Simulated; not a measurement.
# Bi2Ti2Pb2, r2SCAN: a self-consistent calculation at fixed positions

Program: an electronic-structure code (development build), plane waves with its own PAW datasets. The cell is a known structure type with other elements put in, then strained and with its atoms displaced. It was generated, and needn't be a real material.

## Input

Lengths are in Å, energies in eV and positions fractional. Keys for the starting density, mixing and convergence are left out.

```yaml
crystal:
  lattice:
    - [4.891607, 0.046245, 0.028984]
    - [-2.405754, 4.082805, -0.207913]
    - [0.043497, -0.335174, 7.020784]
  atoms:
    - { symbol: Bi, position: [0.337746, 0.649407, 0.248263] }
    - { symbol: Bi, position: [0.671446, 0.338584, 0.760539] }
    - { symbol: Ti, position: [0.015372, 0.997198, 0.978988] }
    - { symbol: Ti, position: [0.004024, 0.000599, 0.518502] }
    - { symbol: Pb, position: [0.333397, 0.675072, 0.745949] }
    - { symbol: Pb, position: [0.666087, 0.323488, 0.24499] }
kpoints:
  mp_grid: { grid: [4, 5, 3], shift: [0.0, 0.0, 0.0] }
magnetization:
  spin_polarized: false
scf:
  occupations: { method: fermi_dirac }
  lower_state_search: "off"
hamiltonian:
  pseudopotentials: { kind: paw }
  xc: r2scan
basis:
  ecutwfc: 500
```

## Result

- Free energy: -53667.5627 eV per cell, -8944.5938 eV per atom (its zero depends on the PAW datasets)
- Energy extrapolated to zero smearing: -53667.4404 eV per cell
- Valence electrons: 82
- k-points at the start of the run: 31
- Spin: not polarised

Electrons near each atom are the smooth valence density's integral over a sphere (radii in Å: Bi 1.40, Ti 1.40, Pb 1.40). The spheres may overlap, only waves up to 11 Å⁻¹ are summed, and the values aren't ionic charges.

| Atom | Electrons |
|---|---|
| Bi 1 | 13.06 |
| Bi 2 | 13.09 |
| Ti 3 | 10.60 |
| Ti 4 | 10.55 |
| Pb 5 | 12.32 |
| Pb 6 | 12.28 |

Long-wave Fourier components of the smooth valence density, as its integral over the cell times exp(-iG·r), in electrons:

| h k l | d, Å | Re | Im |
|---|---|---|---|
| 0 0 1 | 6.997 | 1.07 | 2.68 |
| 1 0 0 | 4.236 | -2.51 | -0.83 |
| 1 -1 0 | 4.161 | -2.07 | -0.57 |
| 0 1 0 | 4.091 | -2.59 | -0.35 |
| 0 1 -1 | 3.688 | -0.10 | -3.40 |
| 1 0 -1 | 3.685 | 0.39 | -2.33 |
| 1 -1 1 | 3.674 | 1.75 | -0.63 |
| 1 0 1 | 3.565 | -1.20 | 2.89 |
| 0 0 2 | 3.498 | -20.0 | 0.28 |
| 1 -1 -1 | 3.486 | -2.52 | -2.62 |
| 0 1 1 | 3.394 | -0.70 | 1.85 |
| 0 1 -2 | 2.793 | 26.8 | 0.21 |
| 1 -1 2 | 2.760 | 27.8 | -1.18 |
| 1 0 -2 | 2.748 | 27.6 | -1.17 |

This state isn't known to be the ground state.
